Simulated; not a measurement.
# P8Cu4As, LDA: a self-consistent calculation at fixed positions

Program: an electronic-structure code (development build), plane waves with its own PAW datasets. The cell is a crystal's, with a point defect. It was generated, and needn't be a real material.

## Input

Lengths are in Å, energies in eV and positions fractional. Keys for the starting density, mixing and convergence are left out.

```yaml
crystal:
  lattice:
    - [6.130726, -0.002187, 0.002373]
    - [-0.001812, 5.076422, -0.000445]
    - [3.067653, -0.001736, 7.323796]
  atoms:
    - { symbol: P, position: [0.783361, 0.14239, 0.632111] }
    - { symbol: P, position: [0.682807, 0.647584, 0.902058] }
    - { symbol: P, position: [0.145322, 0.878966, 0.394924] }
    - { symbol: P, position: [0.30766, 0.41013, 0.089576] }
    - { symbol: Cu, position: [0.73835, 0.423314, 0.396333] }
    - { symbol: Cu, position: [0.780238, 0.976775, 0.071953] }
    - { symbol: Cu, position: [0.213589, 0.566139, 0.623811] }
    - { symbol: Cu, position: [0.165373, 0.076885, 0.9269] }
    - { symbol: P, position: [0.557843, 0.801971, 0.659392] }
    - { symbol: P, position: [0.970338, 0.282566, 0.798404] }
    - { symbol: P, position: [0.446897, 0.256891, 0.319912] }
    - { symbol: P, position: [0.06071, 0.774354, 0.170206] }
    - { symbol: As, position: [0.443861, 0.634578, 0.231273] }
kpoints:
  mp_grid: { grid: [3, 4, 3], shift: [0.0, 0.0, 0.5] }
magnetization:
  spin_polarized: false
scf:
  occupations: { method: fermi_dirac }
  lower_state_search: "off"
hamiltonian:
  pseudopotentials: { kind: paw }
  xc: lda
basis:
  ecutwfc: 420
```

## Result

- Free energy: -36796.8367 eV per cell, -2830.5259 eV per atom (its zero depends on the PAW datasets)
- Energy extrapolated to zero smearing: -36796.7412 eV per cell
- Valence electrons: 131
- k-points at the start of the run: 19
- Spin: not polarised

Electrons near each atom are the smooth valence density's integral over a sphere (radii in Å: P 1.39, Cu 1.40, As 1.40). The spheres may overlap, only waves up to 11 Å⁻¹ are summed, and the values aren't ionic charges.

| Atom | Electrons |
|---|---|
| P 1 | 4.66 |
| P 2 | 4.47 |
| P 3 | 4.86 |
| P 4 | 5.02 |
| Cu 5 | 18.44 |
| Cu 6 | 18.70 |
| Cu 7 | 18.53 |
| Cu 8 | 18.79 |
| P 9 | 4.43 |
| P 10 | 4.95 |
| P 11 | 4.94 |
| P 12 | 4.82 |
| As 13 | 15.18 |

Long-wave Fourier components of the smooth valence density, as its integral over the cell times exp(-iG·r), in electrons:

| h k l | d, Å | Re | Im |
|---|---|---|---|
| 0 0 1 | 7.323 | 6.83 | -11.1 |
| 1 0 1 | 5.657 | 28.9 | 16.7 |
| 1 0 0 | 5.654 | 2.85 | -2.00 |
| 0 1 0 | 5.076 | -6.71 | 3.45 |
| 0 1 -1 | 4.172 | 37.0 | -7.19 |
| 0 1 1 | 4.172 | 47.1 | 4.35 |
| 1 0 2 | 3.820 | 7.77 | 10.9 |
| 1 0 -1 | 3.818 | -12.8 | -17.0 |
| 1 -1 1 | 3.780 | 25.5 | 5.28 |
| 1 -1 0 | 3.778 | 9.16 | 15.7 |
| 1 1 1 | 3.777 | -10.0 | -16.0 |
| 1 1 0 | 3.776 | 24.9 | -2.01 |
| 0 0 2 | 3.661 | 9.05 | -4.08 |
| 2 0 1 | 3.065 | 20.4 | -4.72 |

This state isn't known to be the ground state.
